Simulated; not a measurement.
# YC2, r2SCAN: a self-consistent calculation at fixed positions

Program: an electronic-structure code (development build), plane waves with its own PAW datasets. The cell is a known structure type with other elements put in, at an estimated volume. It was generated, and needn't be a real material.

## Input

Lengths are in Å, energies in eV and positions fractional. Keys for the starting density, mixing and convergence are left out.

```yaml
crystal:
  lattice:
    - [0.0, 2.618655, 2.618655]
    - [2.618655, 0.0, 2.618655]
    - [2.618655, 2.618655, 0.0]
  atoms:
    - { symbol: "Y", position: [0.0, 0.0, 0.0] }
    - { symbol: C, position: [0.25, 0.25, 0.25] }
    - { symbol: C, position: [0.75, 0.75, 0.75] }
kpoints:
  mp_grid: { grid: [6, 6, 6], shift: [0.0, 0.0, 0.0] }
magnetization:
  spin_polarized: false
scf:
  occupations: { method: fermi_dirac }
  lower_state_search: "off"
hamiltonian:
  pseudopotentials: { kind: paw }
  xc: r2scan
basis:
  ecutwfc: 500
```

## Result

- Free energy: -4357.1205 eV per cell, -1452.3735 eV per atom (its zero depends on the PAW datasets)
- Energy extrapolated to zero smearing: -4357.1052 eV per cell
- Valence electrons: 19
- k-points at the start of the run: 16
- Spin: not polarised

Electrons near each atom are the smooth valence density's integral over a sphere (radii in Å: Y 1.40, C 1.06). The spheres may overlap, only waves up to 11 Å⁻¹ are summed, and the values aren't ionic charges.

| Atom | Electrons |
|---|---|
| Y 1 | 9.66 |
| C 2 | 3.56 |
| C 3 | 3.56 |

Long-wave Fourier components of the smooth valence density, as its integral over the cell times exp(-iG·r), in electrons:

| h k l | d, Å | Re | Im |
|---|---|---|---|
| 0 0 1 | 3.024 | 5.38 | 0.00 |
| 0 1 0 | 3.024 | 5.38 | 0.00 |
| 1 0 0 | 3.024 | 5.38 | 0.00 |
| 1 1 1 | 3.024 | 5.38 | 0.00 |
| 0 1 1 | 2.619 | 0.60 | 0.00 |
| 1 0 1 | 2.619 | 0.60 | 0.00 |
| 1 1 0 | 2.619 | 0.60 | 0.00 |
| 0 1 -1 | 1.852 | 4.24 | 0.00 |
| 1 0 -1 | 1.852 | 4.24 | 0.00 |
| 1 1 2 | 1.852 | 4.24 | 0.00 |
| 1 2 1 | 1.852 | 4.24 | 0.00 |
| 1 -1 0 | 1.852 | 4.24 | 0.00 |
| 2 1 1 | 1.852 | 4.24 | 0.00 |
| 0 1 2 | 1.579 | 1.50 | 0.00 |

This state isn't known to be the ground state.
